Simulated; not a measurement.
# Hg6Si2O15Pd2Bi4, r2SCAN: a self-consistent calculation at fixed positions

Program: an electronic-structure code (development build), plane waves with its own PAW datasets. The cell is a stack of two films. It was generated, and needn't be a real material.

## Input

Lengths are in Å, energies in eV and positions fractional. Keys for the starting density, mixing and convergence are left out.

```yaml
crystal:
  lattice:
    - [6.298241, 0.036288, 0.105648]
    - [1.674353, -6.56111, 0.002327]
    - [0.187965, 0.044971, 11.40774]
  atoms:
    - { symbol: Hg, position: [0.080314, 0.67723, 0.058913] }
    - { symbol: Hg, position: [0.366443, 0.708917, 0.468786] }
    - { symbol: Hg, position: [0.611975, 0.517031, 0.190488] }
    - { symbol: Hg, position: [0.71072, 0.206996, 0.066496] }
    - { symbol: Hg, position: [0.840173, 0.866388, 0.339069] }
    - { symbol: Hg, position: [0.733816, 0.173723, 0.461996] }
    - { symbol: Si, position: [0.150561, 0.389616, 0.344945] }
    - { symbol: Si, position: [0.292777, 0.993145, 0.183984] }
    - { symbol: O, position: [0.061089, 0.929232, 0.161544] }
    - { symbol: O, position: [0.385313, 0.454805, 0.37082] }
    - { symbol: O, position: [0.489745, 0.830222, 0.255955] }
    - { symbol: O, position: [0.036304, 0.335357, 0.451625] }
    - { symbol: O, position: [0.957302, 0.551566, 0.275567] }
    - { symbol: O, position: [0.407948, 0.05033, 0.075329] }
    - { symbol: O, position: [0.220868, 0.190933, 0.265425] }
    - { symbol: Pd, position: [0.960871, 0.879941, 0.89865] }
    - { symbol: Pd, position: [0.799556, 0.715203, 0.669534] }
    - { symbol: Bi, position: [0.346346, 0.609062, 0.740694] }
    - { symbol: Bi, position: [0.848496, 0.431846, 0.965455] }
    - { symbol: Bi, position: [0.457618, 0.042427, 0.89399] }
    - { symbol: Bi, position: [0.960394, 0.219026, 0.666656] }
    - { symbol: O, position: [0.06248, 0.573619, 0.622539] }
    - { symbol: O, position: [0.752556, 0.476626, 0.75569] }
    - { symbol: O, position: [0.521951, 0.849067, 0.707485] }
    - { symbol: O, position: [0.831693, 0.949061, 0.573306] }
    - { symbol: O, position: [0.194669, 0.910129, 0.798921] }
    - { symbol: O, position: [0.088319, 0.604936, 0.935275] }
    - { symbol: O, position: [0.7194, 0.844056, 0.980603] }
    - { symbol: O, position: [0.828307, 0.144941, 0.843704] }
kpoints:
  mp_grid: { grid: [3, 3, 2], shift: [0.0, 0.5, 0.5] }
magnetization:
  spin_polarized: false
scf:
  occupations: { method: fermi_dirac }
  lower_state_search: "off"
hamiltonian:
  pseudopotentials: { kind: paw }
  xc: r2scan
basis:
  ecutwfc: 500
```

## Result

- Free energy: -156358.8415 eV per cell, -5391.6842 eV per atom (its zero depends on the PAW datasets)
- Energy extrapolated to zero smearing: -156358.7197 eV per cell
- Valence electrons: 314
- k-points at the start of the run: 9
- Spin: not polarised

Electrons near each atom are the smooth valence density's integral over a sphere (radii in Å: Hg 1.40, Si 1.40, O 0.95, Pd 1.40, Bi 1.40). The spheres may overlap, only waves up to 11 Å⁻¹ are summed, and the values aren't ionic charges.

| Atom | Electrons |
|---|---|
| Hg 1 | 20.54 |
| Hg 2 | 18.56 |
| Hg 3 | 18.64 |
| Hg 4 | 19.03 |
| Hg 5 | 18.61 |
| Hg 6 | 18.81 |
| Si 7 | 7.86 |
| Si 8 | 7.65 |
| O 9 | 5.84 |
| O 10 | 5.79 |
| O 11 | 5.75 |
| O 12 | 5.91 |
| O 13 | 5.79 |
| O 14 | 6.00 |
| O 15 | 6.07 |
| Pd 16 | 18.76 |
| Pd 17 | 18.46 |
| Bi 18 | 12.75 |
| Bi 19 | 13.22 |
| Bi 20 | 12.80 |
| Bi 21 | 12.65 |
| O 22 | 5.71 |
| O 23 | 5.71 |
| O 24 | 5.75 |
| O 25 | 5.67 |
| O 26 | 5.76 |
| O 27 | 6.63 |
| O 28 | 5.78 |
| O 29 | 5.73 |

Long-wave Fourier components of the smooth valence density, as its integral over the cell times exp(-iG·r), in electrons:

| h k l | d, Å | Re | Im |
|---|---|---|---|
| 0 0 1 | 11.403 | 19.0 | 0.55 |
| 0 1 0 | 6.571 | 3.63 | 38.0 |
| 1 0 0 | 6.109 | 28.5 | 49.8 |
| 0 1 -1 | 5.712 | 18.2 | -8.91 |
| 0 0 2 | 5.701 | 9.19 | 4.92 |
| 0 1 1 | 5.674 | -5.00 | 6.44 |
| 1 0 1 | 5.463 | 10.0 | 20.5 |
| 1 0 -1 | 5.310 | 10.8 | -13.5 |
| 1 1 0 | 5.136 | 27.5 | 21.1 |
| 1 1 1 | 4.723 | 3.30 | 4.05 |
| 1 1 -1 | 4.644 | -13.0 | 15.8 |
| 0 1 -2 | 4.323 | 12.3 | -41.9 |
| 0 1 2 | 4.290 | 10.9 | 6.39 |
| 1 0 2 | 4.241 | 20.5 | 11.1 |

This state isn't known to be the ground state.
